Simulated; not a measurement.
# Os2As4, a composed functional: a self-consistent calculation at fixed positions

Program: an electronic-structure code (development build), plane waves with its own PAW datasets. The cell is a known structure type with other elements put in, then strained and with its atoms displaced. It was generated, and needn't be a real material.

## Input

Lengths are in Å, energies in eV and positions fractional. Keys for the starting density, mixing and convergence are left out.

```yaml
crystal:
  lattice:
    - [5.442977, -0.017779, -0.057937]
    - [-0.020253, 6.221891, 0.004385]
    - [-0.031686, 0.002105, 2.964758]
  atoms:
    - { symbol: Os, position: [0.001369, 0.986409, 0.021181] }
    - { symbol: Os, position: [0.480582, 0.502853, 0.511269] }
    - { symbol: As, position: [0.167988, 0.376507, 0.984482] }
    - { symbol: As, position: [0.842158, 0.632197, 0.01898] }
    - { symbol: As, position: [0.681964, 0.130952, 0.515501] }
    - { symbol: As, position: [0.322044, 0.863153, 0.517413] }
kpoints:
  mp_grid: { grid: [4, 3, 6], shift: [0.5, 0.0, 0.0] }
magnetization:
  spin_polarized: false
scf:
  occupations: { method: gaussian, width: 0.0543 }
  lower_state_search: "off"
hamiltonian:
  pseudopotentials: { kind: paw }
  xc: { exchange: { rpbe: 0.59, b88: 0.41 }, correlation: pbesol }
basis:
  ecutwfc: 420
```

## Result

- Free energy: -42327.2327 eV per cell, -7054.5388 eV per atom (its zero depends on the PAW datasets)
- Energy extrapolated to zero smearing: -42327.2327 eV per cell
- Valence electrons: 92
- k-points at the start of the run: 36
- Spin: not polarised

Electrons near each atom are the smooth valence density's integral over a sphere (radii in Å: Os 1.40, As 1.40). The spheres may overlap, only waves up to 11 Å⁻¹ are summed, and the values aren't ionic charges.

| Atom | Electrons |
|---|---|
| Os 1 | 15.26 |
| Os 2 | 15.18 |
| As 3 | 14.52 |
| As 4 | 14.39 |
| As 5 | 14.32 |
| As 6 | 14.50 |

Long-wave Fourier components of the smooth valence density, as the integral over the cell of the density times exp(-iG·r), in electrons:

| h k l | d, Å | Re | Im |
|---|---|---|---|
| 0 1 0 | 6.222 | -0.78 | 2.28 |
| 1 0 0 | 5.442 | 2.52 | -2.06 |
| 1 -1 0 | 4.109 | 6.56 | 1.23 |
| 1 1 0 | 4.083 | 9.42 | 3.56 |
| 0 2 0 | 3.111 | 15.6 | 1.27 |
| 0 0 1 | 2.964 | -0.06 | 1.28 |
| 2 0 0 | 2.721 | -4.51 | 2.72 |
| 1 -2 0 | 2.708 | -32.1 | -2.35 |
| 1 2 0 | 2.693 | 32.8 | -0.29 |
| 0 1 1 | 2.677 | -7.71 | 0.39 |
| 0 1 -1 | 2.675 | -10.5 | 0.92 |
| 1 0 -1 | 2.627 | 31.1 | 3.06 |
| 1 0 1 | 2.580 | 34.1 | -2.05 |
| 2 -1 0 | 2.499 | 19.7 | -3.40 |

This state isn't known to be the ground state.
